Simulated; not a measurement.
# Ce2Sn2Au2, r2SCAN: a self-consistent calculation at fixed positions

Program: an electronic-structure code (development build), plane waves with its own PAW datasets. The cell is strained, with displaced atoms. It was generated, and needn't be a real material.

## Input

Lengths are in Å, energies in eV and positions fractional. Keys for the starting density, mixing and convergence are left out.

```yaml
crystal:
  lattice:
    - [2.226503, 3.9298, 0.037687]
    - [-2.393386, 4.02615, 0.016664]
    - [0.034316, 0.051221, 7.546176]
  atoms:
    - { symbol: Ce, position: [0.978246, 0.043789, 0.041408] }
    - { symbol: Ce, position: [0.97691, 0.007362, 0.516768] }
    - { symbol: Sn, position: [0.669866, 0.681114, 0.829448] }
    - { symbol: Sn, position: [0.271334, 0.357662, 0.298672] }
    - { symbol: Au, position: [0.641753, 0.689046, 0.227408] }
    - { symbol: Au, position: [0.334369, 0.359975, 0.69463] }
kpoints:
  mp_grid: { grid: [5, 5, 3], shift: [0.5, 0.5, 0.5] }
magnetization:
  spin_polarized: false
scf:
  occupations: { method: fermi_dirac }
  lower_state_search: standard
hamiltonian:
  pseudopotentials: { kind: paw }
  xc: r2scan
basis:
  ecutwfc: 500
```

## Result

- Free energy: -51587.4569 eV per cell, -8597.9095 eV per atom (its zero depends on the PAW datasets)
- Energy extrapolated to zero smearing: -51587.2393 eV per cell
- Valence electrons: 90
- k-points at the start of the run: 38
- Spin: not polarised

Electrons near each atom are the smooth valence density's integral over a sphere (radii in Å: Ce 1.40, Sn 1.40, Au 1.40). The spheres may overlap, only waves up to 11 Å⁻¹ are summed, and the values aren't ionic charges.

| Atom | Electrons |
|---|---|
| Ce 1 | 9.41 |
| Ce 2 | 9.38 |
| Sn 3 | 12.44 |
| Sn 4 | 12.58 |
| Au 5 | 18.12 |
| Au 6 | 18.01 |

Long-wave Fourier components of the smooth valence density, as the integral over the cell of the density times exp(-iG·r), in electrons:

| h k l | d, Å | Re | Im |
|---|---|---|---|
| 0 0 1 | 7.545 | -1.52 | -3.34 |
| 0 1 0 | 4.067 | -11.9 | 1.37 |
| 1 1 0 | 3.975 | -11.5 | -0.14 |
| 1 0 0 | 3.922 | -9.25 | -0.53 |
| 0 0 2 | 3.773 | -25.6 | -3.50 |
| 0 1 -1 | 3.582 | -5.48 | 12.1 |
| 0 1 1 | 3.578 | 8.93 | 8.53 |
| 1 1 1 | 3.537 | -10.9 | -10.4 |
| 1 0 1 | 3.501 | 4.37 | 10.3 |
| 1 1 -1 | 3.497 | 10.2 | -15.3 |
| 1 0 -1 | 3.459 | -5.95 | 13.5 |
| 0 1 -2 | 2.768 | 27.3 | -0.70 |
| 0 1 2 | 2.764 | 16.3 | -5.75 |
| 1 1 2 | 2.756 | 27.3 | -5.65 |

This state isn't known to be the ground state. Spin polarisation was switched off, and a magnetic state may lie much lower.
